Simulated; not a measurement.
# Cu2ZnSnS4, r2SCAN: a self-consistent calculation at fixed positions

Program: an electronic-structure code (development build), plane waves with its own PAW datasets. The cell is strained, with displaced atoms. It was generated, and needn't be a real material.

## Input

Lengths are in Å, energies in eV and positions fractional. Keys for the starting density, mixing and convergence are left out.

```yaml
crystal:
  lattice:
    - [0.008209, 5.401931, -0.091521]
    - [5.537358, 0.008209, 0.135944]
    - [2.637075, 2.796433, -5.158046]
  atoms:
    - { symbol: Cu, position: [0.984217, 0.966312, 0.022501] }
    - { symbol: Cu, position: [0.76388, 0.224071, 0.513083] }
    - { symbol: Zn, position: [0.232242, 0.731504, 0.501437] }
    - { symbol: Sn, position: [0.481438, 0.479746, 0.024006] }
    - { symbol: S, position: [0.368296, 0.846977, 0.730695] }
    - { symbol: S, position: [0.093798, 0.11732, 0.257054] }
    - { symbol: S, position: [0.875582, 0.349881, 0.785675] }
    - { symbol: S, position: [0.66304, 0.629258, 0.255394] }
kpoints:
  mp_grid: { grid: [4, 4, 4], shift: [0.0, 0.5, 0.5] }
magnetization:
  spin_polarized: false
scf:
  occupations: { method: fermi_dirac }
  lower_state_search: "off"
hamiltonian:
  pseudopotentials: { kind: paw }
  xc: r2scan
basis:
  ecutwfc: 500
```

## Result

- Free energy: -26253.6247 eV per cell, -3281.7031 eV per atom (its zero depends on the PAW datasets)
- Energy extrapolated to zero smearing: -26253.6238 eV per cell
- Valence electrons: 88
- k-points at the start of the run: 32
- Spin: not polarised

Electrons near each atom are the smooth valence density's integral over a sphere (radii in Å: Cu 1.40, Zn 1.40, Sn 1.40, S 1.32). The spheres may overlap, only waves up to 11 Å⁻¹ are summed, and the values aren't ionic charges.

| Atom | Electrons |
|---|---|
| Cu 1 | 18.98 |
| Cu 2 | 18.76 |
| Zn 3 | 11.51 |
| Sn 4 | 12.42 |
| S 5 | 5.49 |
| S 6 | 5.65 |
| S 7 | 5.54 |
| S 8 | 5.58 |

Long-wave Fourier components of the smooth valence density, as its integral over the cell times exp(-iG·r), in electrons:

| h k l | d, Å | Re | Im |
|---|---|---|---|
| 0 0 1 | 5.173 | 0.67 | -2.71 |
| 0 1 0 | 4.985 | 7.52 | -4.16 |
| 1 0 1 | 4.856 | 4.71 | -7.15 |
| 0 1 1 | 4.778 | 4.99 | 6.77 |
| 1 0 0 | 4.720 | 10.2 | 8.37 |
| 1 1 1 | 3.872 | 0.11 | 3.01 |
| 1 -1 0 | 3.856 | 0.50 | 2.99 |
| 1 -1 1 | 3.185 | 44.1 | -21.5 |
| 1 1 0 | 3.116 | 46.3 | -1.40 |
| 1 1 2 | 3.084 | 46.1 | 10.9 |
| 1 -1 -1 | 3.006 | 45.8 | 9.51 |
| 0 1 -1 | 2.996 | 2.87 | 8.14 |
| 1 0 2 | 2.953 | 8.85 | 5.30 |
| 0 1 2 | 2.862 | 7.00 | -7.00 |

This state isn't known to be the ground state.
